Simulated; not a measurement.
# W, r2SCAN: a self-consistent calculation at fixed positions

Program: an electronic-structure code (development build), plane waves with its own PAW datasets. The cell matches entry 9006499 of the Crystallography Open Database, at 1.049 times its volume per atom.

## Input

Lengths are in Å, energies in eV and positions fractional. Keys for the starting density, mixing and convergence are left out.

```yaml
crystal:
  lattice:
    - [-1.62286987, 1.62286987, 1.62286987]
    - [1.62286987, -1.62286987, 1.62286987]
    - [1.62286987, 1.62286987, -1.62286987]
  atoms:
    - { symbol: W, position: [0.0, 0.0, 0.0] }
kpoints:
  mp_grid: { grid: [8, 8, 8], shift: [0.5, 0.5, 0.5] }
magnetization:
  spin_polarized: false
scf:
  occupations: { method: fermi_dirac }
  lower_state_search: "off"
hamiltonian:
  pseudopotentials: { kind: paw }
  xc: r2scan
basis:
  ecutwfc: 500
```

## Result

- Free energy: -10397.2262 eV per cell, -10397.2262 eV per atom (its zero depends on the PAW datasets)
- Energy extrapolated to zero smearing: -10397.2166 eV per cell
- Valence electrons: 14
- k-points at the start of the run: 26
- Spin: not polarised

Electrons near each atom are the smooth valence density's integral over a sphere (radii in Å: W 1.40). The spheres may overlap, only waves up to 11 Å⁻¹ are summed, and the values aren't ionic charges.

| Atom | Electrons |
|---|---|
| W 1 | 12.45 |

Long-wave Fourier components of the smooth valence density, as its integral over the cell times exp(-iG·r), in electrons:

| h k l | d, Å | Re | Im |
|---|---|---|---|
| 1 0 -1 | 2.295 | 4.97 | 0.00 |
| 1 -1 0 | 2.295 | 4.97 | 0.00 |
| 0 0 1 | 2.295 | 4.97 | 0.00 |
| 0 1 0 | 2.295 | 4.97 | 0.00 |
| 0 1 -1 | 2.295 | 4.97 | 0.00 |
| 1 0 0 | 2.295 | 4.97 | 0.00 |
| 1 -1 -1 | 1.623 | 2.31 | 0.00 |
| 1 1 -1 | 1.623 | 2.31 | 0.00 |
| 1 -1 1 | 1.623 | 2.31 | 0.00 |
| 0 1 1 | 1.325 | 1.16 | 0.00 |
| 0 1 -2 | 1.325 | 1.16 | 0.00 |
| 0 2 -1 | 1.325 | 1.16 | 0.00 |
| 1 0 -2 | 1.325 | 1.16 | 0.00 |
| 1 1 0 | 1.325 | 1.16 | 0.00 |

This state isn't known to be the ground state.
